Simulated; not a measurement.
# Sn2Hf2Pd2, a composed functional: a self-consistent calculation at fixed positions

Program: an electronic-structure code (development build), plane waves with its own PAW datasets. The cell is strained, with displaced atoms. It was generated, and needn't be a real material.

## Input

Lengths are in Å, energies in eV and positions fractional. Keys for the starting density, mixing and convergence are left out.

```yaml
crystal:
  lattice:
    - [-3.1991, 0.053131, 3.21961]
    - [3.152759, 0.056838, 3.173269]
    - [0.003707, 6.482071, 0.109968]
  atoms:
    - { symbol: Sn, position: [0.951534, 0.024851, 0.505185] }
    - { symbol: Sn, position: [0.531797, 0.54667, 0.003496] }
    - { symbol: Hf, position: [0.015007, 0.998752, 0.990103] }
    - { symbol: Hf, position: [0.523943, 0.505735, 0.467314] }
    - { symbol: Pd, position: [0.967519, 0.498292, 0.237825] }
    - { symbol: Pd, position: [0.489058, 0.001216, 0.720073] }
kpoints:
  mp_grid: { grid: [3, 3, 2], shift: [0, 0, 0] }
magnetization:
  spin_polarized: false
scf:
  occupations: { method: fermi_dirac }
hamiltonian:
  pseudopotentials: { kind: paw }
  xc:
    exchange: pbe
    correlation: pbe
    exx: { coeff: 0.235, omega: 0.148 }
basis:
  ecutwfc: 420
```

## Result

The hybrid ran on the mesh above. Its free energy and density were then corrected to a 4×4×3 mesh, by adding the change that a PBE run showed between the two meshes.

- Free energy: -57453.4178 eV per cell, -9575.5696 eV per atom (its zero depends on the PAW datasets)
- Valence electrons: 116
- k-points at the start of the run: 10
- Spin: not polarised

Electrons near each atom are the smooth valence density's integral over a sphere (radii in Å: Sn 1.40, Hf 1.40, Pd 1.40). The spheres may overlap, only waves up to 11 Å⁻¹ are summed, and the values aren't ionic charges.

| Atom | Electrons |
|---|---|
| Sn 1 | 12.47 |
| Sn 2 | 12.43 |
| Hf 3 | 23.76 |
| Hf 4 | 23.90 |
| Pd 5 | 17.74 |
| Pd 6 | 17.63 |

Long-wave Fourier components of the smooth valence density, as the integral over the cell of the density times exp(-iG·r), in electrons:

| h k l | d, Å | Re | Im |
|---|---|---|---|
| 0 0 1 | 6.479 | -1.37 | -3.41 |
| 1 0 0 | 4.538 | -0.43 | 8.54 |
| 0 1 0 | 4.472 | 0.33 | 2.09 |
| 1 0 1 | 3.758 | 27.7 | -26.2 |
| 0 1 1 | 3.724 | 16.5 | 36.2 |
| 1 0 -1 | 3.677 | 18.8 | 15.3 |
| 0 1 -1 | 3.638 | 16.0 | -28.3 |
| 0 0 2 | 3.240 | 28.2 | 2.12 |
| 1 1 0 | 3.195 | 27.5 | -11.0 |
| 1 -1 0 | 3.176 | 27.7 | -2.60 |
| 1 1 1 | 2.905 | -1.49 | -5.67 |
| 1 -1 -1 | 2.853 | 4.09 | -0.21 |
| 1 -1 1 | 2.850 | 0.64 | -4.88 |
| 1 1 -1 | 2.827 | 3.33 | -0.93 |

This state isn't known to be the ground state.
